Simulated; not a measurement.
# Te4V4Zr4, PBE: a self-consistent calculation at fixed positions

Program: an electronic-structure code (development build), plane waves with its own PAW datasets. The cell is a known structure type with other elements put in, then strained and with its atoms displaced. It was generated, and needn't be a real material.

## Input

Lengths are in Å, energies in eV and positions fractional. Keys for the starting density, mixing and convergence are left out.

```yaml
crystal:
  lattice:
    - [7.035246, -0.044836, 0.223551]
    - [-0.024027, 3.818065, -0.117324]
    - [0.267773, -0.262238, 8.513208]
  atoms:
    - { symbol: Te, position: [0.744812, 0.2525, 0.616341] }
    - { symbol: Te, position: [0.714789, 0.765695, 0.12407] }
    - { symbol: Te, position: [0.259327, 0.273137, 0.875055] }
    - { symbol: Te, position: [0.235314, 0.717928, 0.375554] }
    - { symbol: V, position: [0.123461, 0.294248, 0.562485] }
    - { symbol: V, position: [0.374356, 0.75895, 0.041847] }
    - { symbol: V, position: [0.648263, 0.252507, 0.953399] }
    - { symbol: V, position: [0.876343, 0.737204, 0.452709] }
    - { symbol: Zr, position: [0.04969, 0.262663, 0.183129] }
    - { symbol: Zr, position: [0.476299, 0.768525, 0.676291] }
    - { symbol: Zr, position: [0.520805, 0.281201, 0.337084] }
    - { symbol: Zr, position: [0.964348, 0.716941, 0.815559] }
kpoints:
  mp_grid: { grid: [3, 5, 2], shift: [0.0, 0.5, 0.0] }
magnetization:
  spin_polarized: false
scf:
  occupations: { method: fermi_dirac }
  lower_state_search: "off"
hamiltonian:
  pseudopotentials: { kind: paw }
  xc: pbe
basis:
  ecutwfc: 420
```

## Result

- Free energy: -56306.4039 eV per cell, -4692.2003 eV per atom (its zero depends on the PAW datasets)
- Energy extrapolated to zero smearing: -56306.1913 eV per cell
- Valence electrons: 164
- k-points at the start of the run: 16
- Spin: not polarised

Electrons near each atom are the smooth valence density's integral over a sphere (radii in Å: Te 1.40, V 1.40, Zr 1.40). The spheres may overlap, only waves up to 11 Å⁻¹ are summed, and the values aren't ionic charges.

| Atom | Electrons |
|---|---|
| Te 1 | 14.59 |
| Te 2 | 14.52 |
| Te 3 | 14.51 |
| Te 4 | 14.60 |
| V 5 | 12.42 |
| V 6 | 12.44 |
| V 7 | 12.42 |
| V 8 | 12.45 |
| Zr 9 | 10.08 |
| Zr 10 | 10.20 |
| Zr 11 | 10.20 |
| Zr 12 | 10.12 |

Long-wave Fourier components of the smooth valence density, as its integral over the cell times exp(-iG·r), in electrons:

| h k l | d, Å | Re | Im |
|---|---|---|---|
| 0 0 1 | 8.489 | -1.73 | 1.45 |
| 1 0 0 | 7.024 | -2.18 | -0.23 |
| 1 0 1 | 5.586 | -17.3 | 0.73 |
| 1 0 -1 | 5.253 | -14.5 | -1.41 |
| 0 0 2 | 4.244 | 15.1 | -0.28 |
| 0 1 0 | 3.812 | -8.87 | 0.15 |
| 1 0 2 | 3.738 | 20.8 | 4.99 |
| 0 1 -1 | 3.560 | -11.3 | 0.72 |
| 1 0 -2 | 3.536 | -23.9 | 1.45 |
| 2 0 0 | 3.512 | -17.9 | -6.37 |
| 0 1 1 | 3.401 | 19.7 | 0.12 |
| 1 -1 0 | 3.365 | -4.03 | 5.90 |
| 1 1 0 | 3.337 | -4.51 | 3.54 |
| 2 0 1 | 3.320 | -6.81 | -1.01 |

This state isn't known to be the ground state.
